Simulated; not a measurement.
# Sr2H2Br2, PBE: a self-consistent calculation at fixed positions

Program: an electronic-structure code (development build), plane waves with its own PAW datasets. The cell is strained, with displaced atoms. It was generated, and needn't be a real material.

## Input

Lengths are in Å, energies in eV and positions fractional. Keys for the starting density, mixing and convergence are left out.

```yaml
crystal:
  lattice:
    - [4.275124, -0.041825, 0.03669]
    - [-0.041825, 4.294784, 0.002642]
    - [0.062874, 0.004528, 7.560698]
  atoms:
    - { symbol: Sr, position: [0.013534, 0.523916, 0.15155] }
    - { symbol: Sr, position: [0.512704, 0.993656, 0.838377] }
    - { symbol: H, position: [0.997453, 0.006555, 0.014145] }
    - { symbol: H, position: [0.497573, 0.505171, 0.996452] }
    - { symbol: Br, position: [0.991801, 0.508554, 0.682823] }
    - { symbol: Br, position: [0.493904, 0.999769, 0.321115] }
kpoints:
  mp_grid: { grid: [4, 4, 3], shift: [0.5, 0.5, 0.5] }
magnetization:
  spin_polarized: false
scf:
  occupations: { method: fermi_dirac }
  lower_state_search: "off"
hamiltonian:
  pseudopotentials: { kind: paw }
  xc: pbe
basis:
  ecutwfc: 420
```

## Result

- Free energy: -12694.7138 eV per cell, -2115.7856 eV per atom (its zero depends on the PAW datasets)
- Energy extrapolated to zero smearing: -12694.7138 eV per cell
- Valence electrons: 36
- k-points at the start of the run: 24
- Spin: not polarised

Electrons near each atom are the smooth valence density's integral over a sphere (radii in Å: Sr 1.40, H 0.66, Br 1.40). The spheres may overlap, only waves up to 11 Å⁻¹ are summed, and the values aren't ionic charges.

| Atom | Electrons |
|---|---|
| Sr 1 | 8.02 |
| Sr 2 | 8.00 |
| H 3 | 0.67 |
| H 4 | 0.67 |
| Br 5 | 6.10 |
| Br 6 | 6.10 |

Long-wave Fourier components of the smooth valence density, as the integral over the cell of the density times exp(-iG·r), in electrons:

| h k l | d, Å | Re | Im |
|---|---|---|---|
| 0 0 1 | 7.560 | 6.27 | 0.27 |
| 0 1 0 | 4.294 | 0.07 | 1.48 |
| 1 0 0 | 4.274 | -0.01 | 0.03 |
| 0 0 2 | 3.780 | -7.84 | -0.26 |
| 1 0 1 | 3.748 | -0.73 | -2.39 |
| 0 1 1 | 3.736 | -0.06 | 2.62 |
| 0 1 -1 | 3.732 | -0.69 | -1.57 |
| 1 0 -1 | 3.694 | 1.52 | 2.28 |
| 1 -1 0 | 3.059 | -13.7 | -0.08 |
| 1 1 0 | 3.000 | -13.2 | 1.11 |
| 1 0 2 | 2.856 | -0.08 | -12.3 |
| 1 -1 1 | 2.847 | -1.57 | 0.14 |
| 0 1 2 | 2.839 | 0.12 | 11.3 |
| 0 1 -2 | 2.835 | -0.98 | -12.1 |

This state isn't known to be the ground state.
